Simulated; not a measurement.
# I6C2H2, r2SCAN: a self-consistent calculation at fixed positions

Program: an electronic-structure code (development build), plane waves with its own PAW datasets. The cell is a known structure type with other elements put in, at an estimated volume, with no exact symmetry. It was generated, and needn't be a real material.

## Input

Lengths are in Å, energies in eV and positions fractional. Keys for the starting density, mixing and convergence are left out.

```yaml
crystal:
  lattice:
    - [3.467324, 5.91526827, -0.0610579]
    - [-3.61972819, 6.00325873, -0.06042313]
    - [-0.00069947, -0.07732559, 7.79609047]
  atoms:
    - { symbol: I, position: [0.352666, 0.686684, 0.99833] }
    - { symbol: I, position: [0.320875, 0.068429, 0.490033] }
    - { symbol: I, position: [0.94465, 0.361757, 0.020516] }
    - { symbol: I, position: [0.636686, 0.318699, 0.496876] }
    - { symbol: I, position: [0.699192, 0.947296, 0.013461] }
    - { symbol: I, position: [0.054166, 0.648433, 0.506281] }
    - { symbol: C, position: [0.679842, 0.66387, 0.079853] }
    - { symbol: C, position: [0.344789, 0.340888, 0.60127] }
    - { symbol: H, position: [0.687307, 0.637309, 0.258302] }
    - { symbol: H, position: [0.316234, 0.362883, 0.734583] }
kpoints:
  mp_grid: { grid: [3, 3, 3], shift: [0.0, 0.0, 0.5] }
magnetization:
  spin_polarized: false
scf:
  occupations: { method: fermi_dirac, width: 0.0923 }
  lower_state_search: "off"
hamiltonian:
  pseudopotentials: { kind: paw }
  xc: r2scan
basis:
  ecutwfc: 500
```

## Result

- Free energy: -45699.0469 eV per cell, -4569.9047 eV per atom (its zero depends on the PAW datasets)
- Energy extrapolated to zero smearing: -45699.0469 eV per cell
- Valence electrons: 112
- k-points at the start of the run: 14
- Spin: not polarised

Electrons near each atom are the smooth valence density's integral over a sphere (radii in Å: I 1.40, C 1.06, H 0.66). The spheres may overlap, only waves up to 11 Å⁻¹ are summed, and the values aren't ionic charges.

| Atom | Electrons |
|---|---|
| I 1 | 15.05 |
| I 2 | 15.10 |
| I 3 | 15.15 |
| I 4 | 15.13 |
| I 5 | 15.10 |
| I 6 | 15.07 |
| C 7 | 3.69 |
| C 8 | 3.92 |
| H 9 | 0.59 |
| H 10 | 0.90 |

Long-wave Fourier components of the smooth valence density, as its integral over the cell times exp(-iG·r), in electrons:

| h k l | d, Å | Re | Im |
|---|---|---|---|
| 0 0 1 | 7.795 | -0.06 | -3.38 |
| 0 1 0 | 6.158 | -7.57 | -0.45 |
| 1 0 0 | 6.024 | -5.72 | 0.40 |
| 1 1 0 | 5.957 | -5.18 | 3.30 |
| 0 1 -1 | 4.856 | -1.56 | 19.4 |
| 0 1 1 | 4.809 | 2.14 | 16.9 |
| 1 0 -1 | 4.791 | -3.23 | 18.2 |
| 1 1 -1 | 4.780 | 7.03 | -19.5 |
| 1 0 1 | 4.742 | 7.98 | 16.7 |
| 1 1 1 | 4.688 | -4.62 | -15.8 |
| 0 0 2 | 3.897 | 72.7 | -9.21 |
| 1 -1 0 | 3.543 | -23.6 | -1.53 |
| 1 2 0 | 3.502 | -29.8 | 3.59 |
| 2 1 0 | 3.428 | -20.5 | -0.25 |

This state isn't known to be the ground state.
